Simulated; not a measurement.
# Na2Sb2O5, a composed functional: a self-consistent calculation at fixed positions

Program: an electronic-structure code (development build), plane waves with its own PAW datasets. The cell is a crystal's, with a point defect. It was generated, and needn't be a real material.

## Input

Lengths are in Å, energies in eV and positions fractional. Keys for the starting density, mixing and convergence are left out.

```yaml
crystal:
  lattice:
    - [2.657415, 4.7248, 0.1018]
    - [-2.774403, 4.792343, 0.039726]
    - [0.101183, -3.090518, 5.463289]
  atoms:
    - { symbol: Na, position: [0.634281, 0.637143, 0.920327] }
    - { symbol: Na, position: [0.35439, 0.358031, 0.08008] }
    - { symbol: Sb, position: [0.817393, 0.84123, 0.509988] }
    - { symbol: Sb, position: [0.162446, 0.171757, 0.491558] }
    - { symbol: O, position: [0.817021, 0.047547, 0.30699] }
    - { symbol: O, position: [0.430055, 0.814917, 0.287714] }
    - { symbol: O, position: [0.04795, 0.434747, 0.292572] }
    - { symbol: O, position: [0.190872, 0.948642, 0.712987] }
    - { symbol: O, position: [0.565612, 0.176108, 0.711499] }
kpoints:
  mp_grid: { grid: [4, 4, 3], shift: [0.5, 0.5, 0.5] }
magnetization:
  spin_polarized: false
scf:
  occupations: { method: fermi_dirac, width: 0.0347 }
  lower_state_search: "off"
hamiltonian:
  pseudopotentials: { kind: paw }
  xc: { exchange: { b88: 0.74, rpbe: 0.26 }, correlation: pbe }
total_charge: 1
basis:
  ecutwfc: 420
```

## Result

- Free energy: -18830.7444 eV per cell, -2092.3049 eV per atom (its zero depends on the PAW datasets)
- Energy extrapolated to zero smearing: -18830.7400 eV per cell
- Valence electrons: 77
- k-points at the start of the run: 24
- Spin: not polarised

Electrons near each atom are the smooth valence density's integral over a sphere (radii in Å: Na 1.40, Sb 1.40, O 0.95). The spheres may overlap, only waves up to 11 Å⁻¹ are summed, and the values aren't ionic charges.

| Atom | Electrons |
|---|---|
| Na 1 | 8.20 |
| Na 2 | 8.25 |
| Sb 3 | 13.47 |
| Sb 4 | 13.39 |
| O 5 | 5.66 |
| O 6 | 5.67 |
| O 7 | 5.62 |
| O 8 | 5.57 |
| O 9 | 5.69 |

Long-wave Fourier components of the smooth valence density, as its integral over the cell times exp(-iG·r), in electrons:

| h k l | d, Å | Re | Im |
|---|---|---|---|
| 0 0 1 | 5.508 | -17.8 | -5.19 |
| 0 1 0 | 4.574 | 11.6 | -2.56 |
| 1 1 -1 | 4.534 | 5.75 | -5.27 |
| 1 0 0 | 4.531 | 0.19 | -1.55 |
| 1 1 0 | 4.176 | -12.4 | -1.07 |
| 0 1 -1 | 4.139 | -19.3 | -4.14 |
| 1 0 -1 | 4.003 | -15.3 | 4.14 |
| 1 0 1 | 3.147 | -19.0 | -5.47 |
| 0 1 1 | 3.114 | -21.1 | 5.34 |
| 1 1 -2 | 3.073 | -25.0 | 1.35 |
| 1 2 -1 | 2.768 | 21.5 | 3.45 |
| 0 0 2 | 2.754 | 5.15 | 2.77 |
| 1 1 1 | 2.753 | 8.87 | 3.69 |
| 0 1 -2 | 2.723 | 5.28 | 2.15 |

This state isn't known to be the ground state.
